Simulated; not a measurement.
# Si4Cl12Rb4Cd4O6K4, revPBE: a self-consistent calculation at fixed positions

Program: an electronic-structure code (development build), plane waves with its own PAW datasets. The cell is a stack of two films. It was generated, and needn't be a real material.

## Input

Lengths are in Å, energies in eV and positions fractional. Keys for the starting density, mixing and convergence are left out.

```yaml
crystal:
  lattice:
    - [6.154516, 0.028304, 0.088901]
    - [0.031651, 6.825411, 0.130853]
    - [0.31288, 0.411827, 21.306426]
  atoms:
    - { symbol: Si, position: [0.194261, 0.830622, 0.211471] }
    - { symbol: Si, position: [0.803497, 0.804571, 0.547681] }
    - { symbol: Si, position: [0.137589, 0.307081, 0.126582] }
    - { symbol: Si, position: [0.764685, 0.302495, 0.46992] }
    - { symbol: Cl, position: [0.830753, 0.821573, 0.211306] }
    - { symbol: Cl, position: [0.375051, 0.819531, 0.550088] }
    - { symbol: Cl, position: [0.50163, 0.344209, 0.12494] }
    - { symbol: Cl, position: [0.142761, 0.315847, 0.465138] }
    - { symbol: Cl, position: [0.219532, 0.034201, 0.285124] }
    - { symbol: Cl, position: [0.825583, 0.061634, 0.625182] }
    - { symbol: Cl, position: [0.089986, 0.590237, 0.058432] }
    - { symbol: Cl, position: [0.702602, 0.5541, 0.404624] }
    - { symbol: Cl, position: [0.109524, 0.068602, 0.070112] }
    - { symbol: Cl, position: [0.725163, 0.052384, 0.404781] }
    - { symbol: Cl, position: [0.219918, 0.568258, 0.277064] }
    - { symbol: Cl, position: [0.811, 0.568676, 0.625309] }
    - { symbol: Rb, position: [0.585242, 0.8065, 0.071178] }
    - { symbol: Rb, position: [0.200924, 0.827149, 0.412968] }
    - { symbol: Rb, position: [0.739923, 0.299172, 0.272184] }
    - { symbol: Rb, position: [0.320906, 0.315168, 0.621229] }
    - { symbol: Cd, position: [0.067505, 0.097602, 0.968649] }
    - { symbol: Cd, position: [0.704667, 0.588791, 0.787793] }
    - { symbol: Cd, position: [0.466559, 0.831656, 0.923835] }
    - { symbol: Cd, position: [0.297225, 0.356118, 0.827912] }
    - { symbol: O, position: [0.502214, 0.345027, 0.743051] }
    - { symbol: O, position: [0.730674, 0.888453, 0.725087] }
    - { symbol: O, position: [0.511918, 0.579312, 0.877764] }
    - { symbol: O, position: [0.273178, 0.06844, 0.891349] }
    - { symbol: K, position: [0.225701, 0.827137, 0.78316] }
    - { symbol: K, position: [0.572256, 0.305123, 0.96999] }
    - { symbol: K, position: [0.77702, 0.139881, 0.827367] }
    - { symbol: K, position: [0.990762, 0.624632, 0.924782] }
    - { symbol: O, position: [0.75738, 0.957095, 0.954628] }
    - { symbol: O, position: [0.003725, 0.482158, 0.806046] }
kpoints:
  mp_grid: { grid: [3, 3, 1], shift: [0.0, 0.0, 0.5] }
magnetization:
  spin_polarized: false
scf:
  occupations: { method: fermi_dirac, width: 0.148 }
  lower_state_search: "off"
hamiltonian:
  pseudopotentials: { kind: paw }
  xc: revpbe
basis:
  ecutwfc: 420
```

## Result

- Free energy: -71260.4380 eV per cell, -2095.8952 eV per atom (its zero depends on the PAW datasets)
- Energy extrapolated to zero smearing: -71260.1290 eV per cell
- Valence electrons: 288
- k-points at the start of the run: 5
- Spin: not polarised

Electrons near each atom are the smooth valence density's integral over a sphere (radii in Å: Si 1.40, Cl 1.28, Rb 1.40, Cd 1.40, O 0.95, K 1.40). The spheres may overlap, only waves up to 11 Å⁻¹ are summed, and the values aren't ionic charges.

| Atom | Electrons |
|---|---|
| Si 1 | 3.40 |
| Si 2 | 2.83 |
| Si 3 | 3.37 |
| Si 4 | 3.18 |
| Cl 5 | 6.26 |
| Cl 6 | 6.17 |
| Cl 7 | 6.26 |
| Cl 8 | 6.22 |
| Cl 9 | 6.31 |
| Cl 10 | 6.12 |
| Cl 11 | 6.24 |
| Cl 12 | 6.28 |
| Cl 13 | 6.51 |
| Cl 14 | 6.27 |
| Cl 15 | 6.26 |
| Cl 16 | 6.21 |
| Rb 17 | 7.48 |
| Rb 18 | 7.47 |
| Rb 19 | 7.45 |
| Rb 20 | 7.45 |
| Cd 21 | 19.09 |
| Cd 22 | 18.84 |
| Cd 23 | 19.04 |
| Cd 24 | 18.87 |
| O 25 | 5.46 |
| O 26 | 5.33 |
| O 27 | 5.60 |
| O 28 | 5.60 |
| K 29 | 7.83 |
| K 30 | 7.88 |
| K 31 | 7.87 |
| K 32 | 7.89 |
| O 33 | 5.60 |
| O 34 | 5.64 |

Long-wave Fourier components of the smooth valence density, as its integral over the cell times exp(-iG·r), in electrons:

| h k l | d, Å | Re | Im |
|---|---|---|---|
| 0 0 1 | 21.288 | 59.9 | 54.1 |
| 0 0 2 | 10.644 | 3.15 | 57.2 |
| 0 0 3 | 7.096 | -14.5 | 13.1 |
| 0 1 0 | 6.821 | 0.21 | 2.18 |
| 0 1 1 | 6.570 | 11.5 | -18.0 |
| 0 1 -1 | 6.425 | 11.9 | 18.8 |
| 1 0 0 | 6.152 | -8.24 | -2.79 |
| 1 0 1 | 5.957 | -12.5 | -33.7 |
| 1 0 -1 | 5.865 | 2.24 | 4.84 |
| 0 1 2 | 5.846 | 34.6 | -2.31 |
| 0 1 -2 | 5.646 | 38.2 | 3.33 |
| 1 0 2 | 5.394 | 19.2 | -22.4 |
| 0 0 4 | 5.322 | 3.76 | -6.39 |
| 1 0 -2 | 5.261 | -1.41 | -4.14 |

This state isn't known to be the ground state.
